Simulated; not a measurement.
# Si2Tb2Au2, r2SCAN: a self-consistent calculation at fixed positions

Program: an electronic-structure code (development build), plane waves with its own PAW datasets. The cell is a known structure type with other elements put in, then strained and with its atoms displaced. It was generated, and needn't be a real material.

## Input

Lengths are in Å, energies in eV and positions fractional. Keys for the starting density, mixing and convergence are left out.

```yaml
crystal:
  lattice:
    - [4.092447, -0.075689, 0.044729]
    - [-2.111772, 3.635985, -0.048294]
    - [0.078714, -0.05269, 7.294181]
  atoms:
    - { symbol: Si, position: [0.323177, 0.673658, 0.769124] }
    - { symbol: Si, position: [0.67093, 0.331812, 0.281813] }
    - { symbol: Tb, position: [0.020365, 0.021554, 0.998614] }
    - { symbol: Tb, position: [0.99815, 0.981203, 0.499453] }
    - { symbol: Au, position: [0.351403, 0.670863, 0.230969] }
    - { symbol: Au, position: [0.667561, 0.320828, 0.737299] }
kpoints:
  mp_grid: { grid: [5, 5, 3], shift: [0.5, 0.0, 0.5] }
magnetization:
  spin_polarized: false
scf:
  occupations: { method: fermi_dirac, width: 0.0429 }
  lower_state_search: standard
hamiltonian:
  pseudopotentials: { kind: paw }
  xc: r2scan
basis:
  ecutwfc: 500
```

## Result

- Free energy: -47511.9271 eV per cell, -7918.6545 eV per atom (its zero depends on the PAW datasets)
- Energy extrapolated to zero smearing: -47511.9212 eV per cell
- Valence electrons: 84
- k-points at the start of the run: 38
- Spin: not polarised

Electrons near each atom are the smooth valence density's integral over a sphere (radii in Å: Si 1.40, Tb 1.40, Au 1.40). The spheres may overlap, only waves up to 11 Å⁻¹ are summed, and the values aren't ionic charges.

| Atom | Electrons |
|---|---|
| Si 1 | 3.92 |
| Si 2 | 3.85 |
| Tb 3 | 16.95 |
| Tb 4 | 16.97 |
| Au 5 | 18.33 |
| Au 6 | 18.37 |

Long-wave Fourier components of the smooth valence density, as its integral over the cell times exp(-iG·r), in electrons:

| h k l | d, Å | Re | Im |
|---|---|---|---|
| 0 0 1 | 7.292 | 0.43 | 0.20 |
| 0 0 2 | 3.646 | -3.30 | -3.89 |
| 1 -1 0 | 3.612 | 10.9 | -0.23 |
| 0 1 0 | 3.596 | 12.2 | -0.51 |
| 1 0 0 | 3.501 | 9.82 | -0.68 |
| 1 -1 1 | 3.271 | 19.4 | 2.11 |
| 0 1 -1 | 3.243 | -20.0 | -1.11 |
| 0 1 1 | 3.208 | 19.4 | 0.19 |
| 1 -1 -1 | 3.204 | -19.1 | 5.85 |
| 1 0 1 | 3.170 | -18.6 | -2.85 |
| 1 0 -1 | 3.142 | 17.6 | -5.39 |
| 1 -1 2 | 2.600 | 32.0 | 0.18 |
| 0 1 -2 | 2.578 | 28.9 | -1.66 |
| 0 1 2 | 2.543 | 29.9 | 1.97 |

This state isn't known to be the ground state.
